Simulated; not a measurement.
# Se2HoRb, PBE: a self-consistent calculation at fixed positions

Program: an electronic-structure code (development build), plane waves with its own PAW datasets. The cell is strained, with displaced atoms. It was generated, and needn't be a real material.

## Input

Lengths are in Å, energies in eV and positions fractional. Keys for the starting density, mixing and convergence are left out.

```yaml
crystal:
  lattice:
    - [2.16513, 3.702485, -0.024545]
    - [-2.110641, 3.671026, 0.005886]
    - [-2.186106, 1.192899, 8.017404]
  atoms:
    - { symbol: Se, position: [0.254023, 0.47143, 0.708812] }
    - { symbol: Se, position: [0.742731, 0.530366, 0.290961] }
    - { symbol: Ho, position: [0.500739, 0.007447, 0.504461] }
    - { symbol: Rb, position: [0.003239, 0.988579, 0.98776] }
kpoints:
  mp_grid: { grid: [5, 5, 3], shift: [0.5, 0.0, 0.0] }
magnetization:
  spin_polarized: false
scf:
  occupations: { method: fermi_dirac }
  lower_state_search: "off"
hamiltonian:
  pseudopotentials: { kind: paw }
  xc: pbe
basis:
  ecutwfc: 420
```

## Result

- Free energy: -25528.5767 eV per cell, -6382.1442 eV per atom (its zero depends on the PAW datasets)
- Energy extrapolated to zero smearing: -25528.2195 eV per cell
- Valence electrons: 62
- k-points at the start of the run: 38
- Spin: not polarised

Electrons near each atom are the smooth valence density's integral over a sphere (radii in Å: Se 1.40, Ho 1.40, Rb 1.40). The spheres may overlap, only waves up to 11 Å⁻¹ are summed, and the values aren't ionic charges.

| Atom | Electrons |
|---|---|
| Se 1 | 15.07 |
| Se 2 | 15.00 |
| Ho 3 | 18.82 |
| Rb 4 | 7.48 |

Long-wave Fourier components of the smooth valence density, as its integral over the cell times exp(-iG·r), in electrons:

| h k l | d, Å | Re | Im |
|---|---|---|---|
| 0 0 1 | 8.005 | -19.3 | 1.13 |
| 0 0 2 | 4.002 | -0.96 | -0.07 |
| 1 0 0 | 3.670 | -10.9 | -0.06 |
| 1 1 0 | 3.646 | -13.6 | 1.05 |
| 0 1 1 | 3.638 | 0.58 | 1.84 |
| 1 0 -1 | 3.570 | -3.15 | -0.36 |
| 1 1 1 | 3.519 | -2.26 | -0.67 |
| 0 1 0 | 3.505 | -3.78 | -0.21 |
| 1 1 -1 | 3.148 | 40.9 | -0.34 |
| 0 1 2 | 3.148 | 35.4 | -0.51 |
| 1 0 1 | 3.143 | 40.4 | 0.03 |
| 1 0 -2 | 2.963 | 1.99 | -1.29 |
| 1 1 2 | 2.917 | 3.96 | 2.32 |
| 0 1 -1 | 2.905 | -7.68 | 0.24 |

This state isn't known to be the ground state.
